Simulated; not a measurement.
# Cu, r2SCAN: a self-consistent calculation at fixed positions

Program: an electronic-structure code (development build), plane waves with its own PAW datasets. The system is an isolated atom, molecule or cluster in a periodic box.

## Input

Lengths are in Å, energies in eV and positions fractional. Keys for the starting density, mixing and convergence are left out.

```yaml
crystal:
  lattice:
    - [8.703533, 0.0, 0.0]
    - [0.0, 11.391155, 0.0]
    - [0.0, 0.0, 10.077872]
  atoms:
    - { symbol: Cu, position: [0.681211, 0.3194, 0.165639] }
kpoints:
  mp_grid: { grid: [1, 1, 1], shift: [0.0, 0.0, 0.0] }
magnetization:
  spin_polarized: false
scf:
  occupations: { method: fermi_dirac, width: 0.0609 }
  lower_state_search: "off"
hamiltonian:
  pseudopotentials: { kind: paw }
  xc: r2scan
basis:
  ecutwfc: 500
```

## Result

- Free energy: -6626.9867 eV per cell, -6626.9867 eV per atom (its zero depends on the PAW datasets)
- Energy extrapolated to zero smearing: -6626.9443 eV per cell
- Valence electrons: 19
- k-points at the start of the run: 1
- Spin: not polarised

Electrons near each atom are the smooth valence density's integral over a sphere (radii in Å: Cu 1.40). The spheres may overlap, only waves up to 11 Å⁻¹ are summed, and the values aren't ionic charges.

| Atom | Electrons |
|---|---|
| Cu 1 | 17.92 |

Long-wave Fourier components of the smooth valence density, as its integral over the cell times exp(-iG·r), in electrons:

| h k l | d, Å | Re | Im |
|---|---|---|---|
| 0 1 0 | 11.391 | -7.84 | -16.8 |
| 0 0 1 | 10.078 | 9.33 | -15.9 |
| 1 0 0 | 8.704 | -7.65 | 16.6 |
| 0 1 1 | 7.548 | -18.0 | -1.70 |
| 0 1 -1 | 7.548 | 10.3 | -14.9 |
| 1 1 0 | 6.916 | 17.9 | -0.07 |
| 1 -1 0 | 6.916 | -11.6 | -13.7 |
| 1 0 1 | 6.587 | 10.2 | 14.6 |
| 1 0 -1 | 6.587 | -17.7 | 1.74 |
| 1 1 1 | 5.702 | 8.76 | -15.1 |
| 1 1 -1 | 5.702 | 8.88 | 15.0 |
| 1 -1 1 | 5.702 | -17.2 | 3.00 |
| 1 -1 -1 | 5.702 | 5.79 | -16.5 |
| 0 2 0 | 5.696 | -11.2 | 13.4 |

This state isn't known to be the ground state.
